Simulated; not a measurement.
# O7Ge2Hg4, PBE: a self-consistent calculation at fixed positions

Program: an electronic-structure code (development build), plane waves with its own PAW datasets. The cell is a crystal's, with a point defect. It was generated, and needn't be a real material.

## Input

Lengths are in Å, energies in eV and positions fractional. Keys for the starting density, mixing and convergence are left out.

```yaml
crystal:
  lattice:
    - [-3.256573, 5.268647, 0.006214]
    - [3.248181, 0.001505, 5.662032]
    - [3.332286, 5.315828, -0.046965]
  atoms:
    - { symbol: O, position: [0.278899, 0.058812, 0.196196] }
    - { symbol: O, position: [0.80078, 0.071229, 0.25023] }
    - { symbol: O, position: [0.23578, 0.410498, 0.81473] }
    - { symbol: O, position: [0.169205, 0.414659, 0.31326] }
    - { symbol: O, position: [0.681903, 0.914702, 0.834728] }
    - { symbol: O, position: [0.20178, 0.911598, 0.762965] }
    - { symbol: O, position: [0.801686, 0.575022, 0.713746] }
    - { symbol: Ge, position: [0.13592, 0.23575, 0.123659] }
    - { symbol: Ge, position: [0.91203, 0.751648, 0.825186] }
    - { symbol: Hg, position: [0.462111, 0.261192, 0.441363] }
    - { symbol: Hg, position: [0.830184, 0.247494, 0.790662] }
    - { symbol: Hg, position: [0.566988, 0.737795, 0.521258] }
    - { symbol: Hg, position: [0.202283, 0.746676, 0.198275] }
kpoints:
  mp_grid: { grid: [4, 3, 4], shift: [0.5, 0.0, 0.5] }
magnetization:
  spin_polarized: false
scf:
  occupations: { method: fermi_dirac }
  lower_state_search: "off"
hamiltonian:
  pseudopotentials: { kind: paw }
  xc: pbe
basis:
  ecutwfc: 420
```

## Result

- Free energy: -67806.1297 eV per cell, -5215.8561 eV per atom (its zero depends on the PAW datasets)
- Energy extrapolated to zero smearing: -67806.1193 eV per cell
- Valence electrons: 150
- k-points at the start of the run: 24
- Spin: not polarised

Electrons near each atom are the smooth valence density's integral over a sphere (radii in Å: O 0.95, Ge 1.40, Hg 1.40). The spheres may overlap, only waves up to 11 Å⁻¹ are summed, and the values aren't ionic charges.

| Atom | Electrons |
|---|---|
| O 1 | 5.79 |
| O 2 | 5.74 |
| O 3 | 5.75 |
| O 4 | 5.65 |
| O 5 | 5.61 |
| O 6 | 5.78 |
| O 7 | 5.78 |
| Ge 8 | 15.01 |
| Ge 9 | 14.68 |
| Hg 10 | 18.48 |
| Hg 11 | 18.62 |
| Hg 12 | 18.61 |
| Hg 13 | 18.76 |

Long-wave Fourier components of the smooth valence density, as its integral over the cell times exp(-iG·r), in electrons:

| h k l | d, Å | Re | Im |
|---|---|---|---|
| 0 1 0 | 5.688 | 3.82 | -2.01 |
| 1 0 1 | 5.292 | -5.35 | -0.08 |
| 0 0 1 | 5.081 | -4.88 | 3.52 |
| 1 0 0 | 5.013 | 4.23 | -6.47 |
| 0 1 1 | 5.010 | 1.72 | -7.79 |
| 1 -1 0 | 4.975 | 1.44 | 4.43 |
| 1 -1 1 | 3.889 | -8.14 | 3.74 |
| 1 1 1 | 3.860 | 12.9 | -3.60 |
| 1 -1 -1 | 3.294 | -9.17 | 1.56 |
| 0 1 -1 | 3.171 | 14.3 | 2.65 |
| 1 1 0 | 3.146 | -4.06 | 1.69 |
| 0 2 1 | 3.119 | -3.53 | 1.97 |
| 1 -2 0 | 3.118 | -9.99 | 0.26 |
| 1 0 2 | 3.028 | -55.5 | -0.69 |

This state isn't known to be the ground state.
